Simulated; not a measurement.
# CdF, PBE: a self-consistent calculation at fixed positions

Program: an electronic-structure code (development build), plane waves with its own PAW datasets. The cell is a known structure type with other elements put in, then strained and with its atoms displaced. It was generated, and needn't be a real material.

## Input

Lengths are in Å, energies in eV and positions fractional. Keys for the starting density, mixing and convergence are left out.

```yaml
crystal:
  lattice:
    - [0.017599, 2.389509, 2.408731]
    - [2.387568, -0.000774, 2.427104]
    - [2.38477, 2.405083, 0.002024]
  atoms:
    - { symbol: Cd, position: [0.97894, 0.014917, 0.018112] }
    - { symbol: F, position: [0.558471, 0.483051, 0.487374] }
kpoints:
  mp_grid: { grid: [7, 6, 6], shift: [0.5, 0.0, 0.0] }
magnetization:
  spin_polarized: false
scf:
  occupations: { method: fermi_dirac, width: 0.0543 }
  lower_state_search: "off"
hamiltonian:
  pseudopotentials: { kind: paw }
  xc: pbe
basis:
  ecutwfc: 420
```

## Result

- Free energy: -9062.0450 eV per cell, -4531.0225 eV per atom (its zero depends on the PAW datasets)
- Energy extrapolated to zero smearing: -9062.0418 eV per cell
- Valence electrons: 27
- k-points at the start of the run: 128
- Spin: not polarised

Electrons near each atom are the smooth valence density's integral over a sphere (radii in Å: Cd 1.40, F 0.96). The spheres may overlap, only waves up to 11 Å⁻¹ are summed, and the values aren't ionic charges.

| Atom | Electrons |
|---|---|
| Cd 1 | 18.70 |
| F 2 | 6.71 |

Long-wave Fourier components of the smooth valence density, as its integral over the cell times exp(-iG·r), in electrons:

| h k l | d, Å | Re | Im |
|---|---|---|---|
| 0 1 0 | 2.776 | 7.50 | -1.74 |
| 1 1 1 | 2.775 | 7.58 | -0.02 |
| 0 0 1 | 2.772 | 7.46 | -1.85 |
| 1 0 0 | 2.748 | 7.71 | 3.51 |
| 1 1 0 | 2.417 | 15.9 | -0.78 |
| 1 0 1 | 2.398 | 15.8 | -1.13 |
| 0 1 1 | 2.377 | 15.6 | -1.44 |
| 0 1 -1 | 1.708 | 10.7 | 0.24 |
| 1 2 1 | 1.702 | 10.5 | -1.49 |
| 2 1 1 | 1.696 | 10.1 | -1.27 |
| 1 1 2 | 1.693 | 10.4 | -1.71 |
| 1 0 -1 | 1.688 | 9.98 | 0.39 |
| 1 -1 0 | 1.683 | 9.94 | 0.17 |
| 1 2 0 | 1.459 | 3.07 | 0.08 |

This state isn't known to be the ground state.
